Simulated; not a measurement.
# BCH5, r2SCAN: a self-consistent calculation at fixed positions

Program: an electronic-structure code (development build), plane waves with its own PAW datasets. The system is an isolated atom, molecule or cluster in a periodic box.

## Input

Lengths are in Å, energies in eV and positions fractional. Keys for the starting density, mixing and convergence are left out.

```yaml
crystal:
  lattice:
    - [11.025574, 0.0, 0.0]
    - [0.0, 10.959396, 0.0]
    - [0.0, 0.0, 9.990343]
  atoms:
    - { symbol: B, position: [0.4440479, 0.479878256, 0.468022381] }
    - { symbol: C, position: [0.570337373, 0.541347227, 0.522937926] }
    - { symbol: H, position: [0.428042617, 0.377815562, 0.484710112] }
    - { symbol: H, position: [0.375547804, 0.543632374, 0.414463267] }
    - { symbol: H, position: [0.54500544, 0.622184438, 0.583815941] }
    - { symbol: H, position: [0.612187315, 0.478028765, 0.585536733] }
    - { symbol: H, position: [0.624452196, 0.568443593, 0.445421773] }
kpoints:
  mp_grid: { grid: [1, 1, 1], shift: [0.0, 0.0, 0.0] }
magnetization:
  spin_polarized: false
scf:
  occupations: { method: fixed }
  lower_state_search: "off"
hamiltonian:
  pseudopotentials: { kind: paw }
  xc: r2scan
basis:
  ecutwfc: 500
```

## Result

- Free energy: -487.8166 eV per cell, -69.6881 eV per atom (its zero depends on the PAW datasets)
- Valence electrons: 12
- k-points at the start of the run: 1
- Spin: not polarised

Electrons near each atom are the smooth valence density's integral over a sphere (radii in Å: B 1.15, C 1.06, H 0.66). The spheres may overlap, only waves up to 11 Å⁻¹ are summed, and the values aren't ionic charges.

| Atom | Electrons |
|---|---|
| B 1 | 3.26 |
| C 2 | 4.65 |
| H 3 | 0.84 |
| H 4 | 0.83 |
| H 5 | 0.84 |
| H 6 | 0.94 |
| H 7 | 0.95 |

Long-wave Fourier components of the smooth valence density, as its integral over the cell times exp(-iG·r), in electrons:

| h k l | d, Å | Re | Im |
|---|---|---|---|
| 1 0 0 | 11.026 | -10.0 | 1.12 |
| 0 1 0 | 10.959 | -10.7 | 1.16 |
| 0 0 1 | 9.990 | -10.9 | 0.04 |
| 1 1 0 | 7.773 | 7.87 | -2.00 |
| 1 -1 0 | 7.773 | 9.91 | -0.13 |
| 1 0 1 | 7.403 | 8.05 | -1.19 |
| 1 0 -1 | 7.403 | 10.2 | -0.89 |
| 0 1 1 | 7.383 | 9.44 | -0.96 |
| 0 1 -1 | 7.383 | 9.94 | -1.00 |
| 1 1 1 | 6.135 | -5.88 | 1.80 |
| 1 1 -1 | 6.135 | -8.40 | 1.78 |
| 1 -1 1 | 6.135 | -8.37 | 0.37 |
| 1 -1 -1 | 6.135 | -9.76 | 0.06 |
| 2 0 0 | 5.513 | 5.37 | -1.75 |

This state isn't known to be the ground state.
